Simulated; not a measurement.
# Ru2Cl6, PBE +U with spin-orbit coupling: a self-consistent calculation at fixed positions

Program: an electronic-structure code (development build), plane waves with its own PAW datasets. The cell is a known structure type with other elements put in, at an estimated volume. It was generated, and needn't be a real material.

## Input

Lengths are in Å, energies in eV and positions fractional. Keys for the starting density, mixing and convergence are left out.

```yaml
crystal:
  lattice:
    - [6.318502, 0.0, 0.0]
    - [-3.159251, 5.471987, 0.0]
    - [0.0, 0.0, 5.708119]
  atoms:
    - { symbol: Ru, position: [0.0, 0.0, 0.0], spin: 2, spin_axis: [-0.87767, 0.44479, -0.17851] }
    - { symbol: Ru, position: [0.0, 0.0, 0.5], spin: 2, spin_axis: [-0.87767, 0.44479, -0.17851] }
    - { symbol: Cl, position: [0.3115, 0.3115, 0.25] }
    - { symbol: Cl, position: [0.0, 0.3115, 0.75] }
    - { symbol: Cl, position: [0.6885, 0.0, 0.25] }
    - { symbol: Cl, position: [0.6885, 0.6885, 0.75] }
    - { symbol: Cl, position: [0.0, 0.6885, 0.25] }
    - { symbol: Cl, position: [0.3115, 0.0, 0.75] }
kpoints:
  mp_grid: { grid: [4, 4, 3], shift: [0.0, 0.0, 0.5] }
magnetization:
  noncollinear: true
  spin_orbit: true
scf:
  occupations: { method: fermi_dirac }
hamiltonian:
  pseudopotentials: { kind: paw_fr }
  xc: pbe
  hubbard:
    projectors: all-electron-ortho-atomic
    sites: [{ species: Ru, l: d, u_eff: 3.36 }]
basis:
  ecutwfc: 420
```

## Result

- Free energy: -18236.9095 eV per cell, -2279.6137 eV per atom (its zero depends on the PAW datasets)
- Energy extrapolated to zero smearing: -18236.9086 eV per cell
- Valence electrons: 74
- k-points at the start of the run: 26
- Spin: spinor wavefunctions
- Total spin moment of the cell: about (0.0, 0.0, 0.0) μB

Electrons near each atom are the smooth valence density's integral over a sphere (radii in Å: Ru 1.40, Cl 1.28). The spheres may overlap, only waves up to 11 Å⁻¹ are summed, and the values aren't ionic charges. The spin moments are the program's own, under a smooth weight round each atom that overlaps its neighbours', so an atom can show some of a neighbour's spin and they needn't add up to the total.

| Atom | Electrons | Spin moment (x, y, z), μB |
|---|---|---|
| Ru 1 | 15.01 | -0.01, 0.00, 0.24 |
| Ru 2 | 15.01 | 0.00, 0.00, -0.25 |
| Cl 3 | 6.20 | -0.01, -0.01, 0.00 |
| Cl 4 | 6.20 | -0.01, 0.01, 0.00 |
| Cl 5 | 6.20 | 0.01, 0.00, 0.00 |
| Cl 6 | 6.20 | -0.01, -0.01, 0.00 |
| Cl 7 | 6.20 | -0.01, 0.01, 0.00 |
| Cl 8 | 6.20 | 0.01, 0.00, 0.00 |

Eigenvalues of the Hubbard occupation matrices (spin and orbital together):

- Ru 1 4d: 0.23 0.41 0.42 0.43 0.44 0.93 0.99 0.99 0.99 0.99
- Ru 2 4d: 0.23 0.41 0.41 0.43 0.44 0.93 0.99 0.99 0.99 0.99

Long-wave Fourier components of the smooth valence density, as the integral over the cell of the density times exp(-iG·r), in electrons:

| h k l | d, Å | Re | Im |
|---|---|---|---|
| 0 1 0 | 5.472 | 29.5 | 0.00 |
| 1 0 0 | 5.472 | 29.5 | 0.00 |
| 1 -1 0 | 5.472 | 29.5 | 0.00 |
| 1 1 0 | 3.159 | 9.12 | 0.00 |
| 1 -2 0 | 3.159 | 9.12 | 0.00 |
| 2 -1 0 | 3.159 | 9.12 | 0.00 |
| 0 0 2 | 2.854 | -1.21 | 0.00 |
| 1 1 1 | 2.764 | 15.4 | 0.00 |
| 1 1 -1 | 2.764 | -15.4 | 0.00 |
| 1 -2 1 | 2.764 | 15.4 | 0.00 |
| 1 -2 -1 | 2.764 | -15.4 | 0.00 |
| 2 -1 1 | 2.764 | -15.4 | 0.00 |
| 2 -1 -1 | 2.764 | 15.4 | 0.00 |
| 0 2 0 | 2.736 | 14.4 | 0.00 |

This state isn't known to be the ground state.
